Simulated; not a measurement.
# La5Sr, a composed functional: a self-consistent calculation at fixed positions

Program: an electronic-structure code (development build), plane waves with its own PAW datasets. The cell is a known structure type with other elements put in, at an estimated volume. It was generated, and needn't be a real material.

## Input

Lengths are in Å, energies in eV and positions fractional. Keys for the starting density, mixing and convergence are left out.

```yaml
crystal:
  lattice:
    - [3.225924, 5.587459, 0.0]
    - [-3.225924, 5.587459, 0.0]
    - [0.0, 0.0, 5.15014]
  atoms:
    - { symbol: La, position: [0.3333, 0.3334, 0.0] }
    - { symbol: La, position: [0.6666, 0.6667, 0.0] }
    - { symbol: Sr, position: [0.0, 0.0, 0.0] }
    - { symbol: La, position: [0.5, 0.5, 0.5] }
    - { symbol: La, position: [0.5, 0.0, 0.5] }
    - { symbol: La, position: [0.0, 0.5, 0.5] }
kpoints:
  mp_grid: { grid: [2, 2, 3], shift: [0, 0, 0] }
magnetization:
  spin_polarized: false
scf:
  occupations: { method: cold, width: 0.0209 }
hamiltonian:
  pseudopotentials: { kind: paw }
  xc: { exchange: pbe, correlation: pbe, exx: { coeff: 0.199 } }
basis:
  ecutwfc: 420
```

## Result

The hybrid ran on the mesh above. Its free energy and density were then corrected to a 3×3×4 mesh, by adding the change that a PBE run showed between the two meshes.

- Free energy: -34805.4977 eV per cell, -5800.9163 eV per atom (its zero depends on the PAW datasets)
- Valence electrons: 65
- k-points at the start of the run: 6
- Spin: not polarised

Electrons near each atom are the smooth valence density's integral over a sphere (radii in Å: La 1.40, Sr 1.40). The spheres may overlap, only waves up to 11 Å⁻¹ are summed, and the values aren't ionic charges.

| Atom | Electrons |
|---|---|
| La 1 | 8.54 |
| La 2 | 8.54 |
| Sr 3 | 8.04 |
| La 4 | 8.55 |
| La 5 | 8.55 |
| La 6 | 8.55 |

Long-wave Fourier components of the smooth valence density, as its integral over the cell times exp(-iG·r), in electrons:

| h k l | d, Å | Re | Im |
|---|---|---|---|
| 0 1 0 | 5.588 | -8.36 | 0.00 |
| 1 0 0 | 5.588 | -8.36 | 0.00 |
| 1 1 0 | 5.588 | -8.36 | 0.00 |
| 0 0 1 | 5.150 | -0.29 | 0.00 |
| 0 1 1 | 3.787 | 5.82 | 0.00 |
| 0 1 -1 | 3.787 | 5.82 | 0.00 |
| 1 0 1 | 3.787 | 5.82 | 0.00 |
| 1 0 -1 | 3.787 | 5.82 | 0.00 |
| 1 1 1 | 3.787 | 5.82 | 0.00 |
| 1 1 -1 | 3.787 | 5.82 | 0.00 |
| 1 -1 0 | 3.226 | 9.65 | 0.01 |
| 1 2 0 | 3.226 | 9.65 | 0.00 |
| 2 1 0 | 3.226 | 9.65 | 0.00 |
| 0 2 0 | 2.794 | 11.2 | 0.00 |

This state isn't known to be the ground state.
